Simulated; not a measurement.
# TaO2, PBE: a self-consistent calculation at fixed positions

Program: an electronic-structure code (development build), plane waves with its own PAW datasets. The cell is a known structure type with other elements put in, then strained and with its atoms displaced. It was generated, and needn't be a real material.

## Input

Lengths are in Å, energies in eV and positions fractional. Keys for the starting density, mixing and convergence are left out.

```yaml
crystal:
  lattice:
    - [-0.100165, 2.546366, 2.548208]
    - [2.502787, -0.006954, 2.454997]
    - [2.581612, 2.53198, -0.085779]
  atoms:
    - { symbol: Ta, position: [0.994212, 0.01227, 0.020275] }
    - { symbol: O, position: [0.253974, 0.241379, 0.247251] }
    - { symbol: O, position: [0.734328, 0.78512, 0.74129] }
kpoints:
  mp_grid: { grid: [6, 6, 6], shift: [0.5, 0.0, 0.0] }
magnetization:
  spin_polarized: false
scf:
  occupations: { method: cold, width: 0.2456 }
  lower_state_search: "off"
hamiltonian:
  pseudopotentials: { kind: paw }
  xc: pbe
basis:
  ecutwfc: 420
```

## Result

- Free energy: -11068.7979 eV per cell, -3689.5993 eV per atom (its zero depends on the PAW datasets)
- Energy extrapolated to zero smearing: -11068.7820 eV per cell
- Valence electrons: 25
- k-points at the start of the run: 108
- Spin: not polarised

Electrons near each atom are the smooth valence density's integral over a sphere (radii in Å: Ta 1.40, O 0.95). The spheres may overlap, only waves up to 11 Å⁻¹ are summed, and the values aren't ionic charges.

| Atom | Electrons |
|---|---|
| Ta 1 | 11.15 |
| O 2 | 5.76 |
| O 3 | 5.74 |

Long-wave Fourier components of the smooth valence density, as the integral over the cell of the density times exp(-iG·r), in electrons:

| h k l | d, Å | Re | Im |
|---|---|---|---|
| 1 0 0 | 3.034 | 5.97 | 0.22 |
| 0 0 1 | 3.011 | 6.27 | -0.83 |
| 0 1 0 | 2.891 | 7.38 | -0.58 |
| 1 1 1 | 2.881 | 5.57 | -1.03 |
| 0 1 1 | 2.587 | -2.74 | -0.73 |
| 1 0 1 | 2.543 | -2.68 | -1.07 |
| 1 1 0 | 2.540 | -2.67 | 0.16 |
| 1 0 -1 | 1.879 | 8.55 | 0.50 |
| 1 -1 0 | 1.821 | 7.96 | 0.94 |
| 1 1 2 | 1.806 | 7.83 | -0.67 |
| 2 1 1 | 1.799 | 7.86 | -0.22 |
| 0 1 -1 | 1.795 | 7.78 | -0.47 |
| 1 2 1 | 1.753 | 7.30 | -1.07 |
| 1 -1 -1 | 1.590 | 2.61 | 0.53 |

This state isn't known to be the ground state.
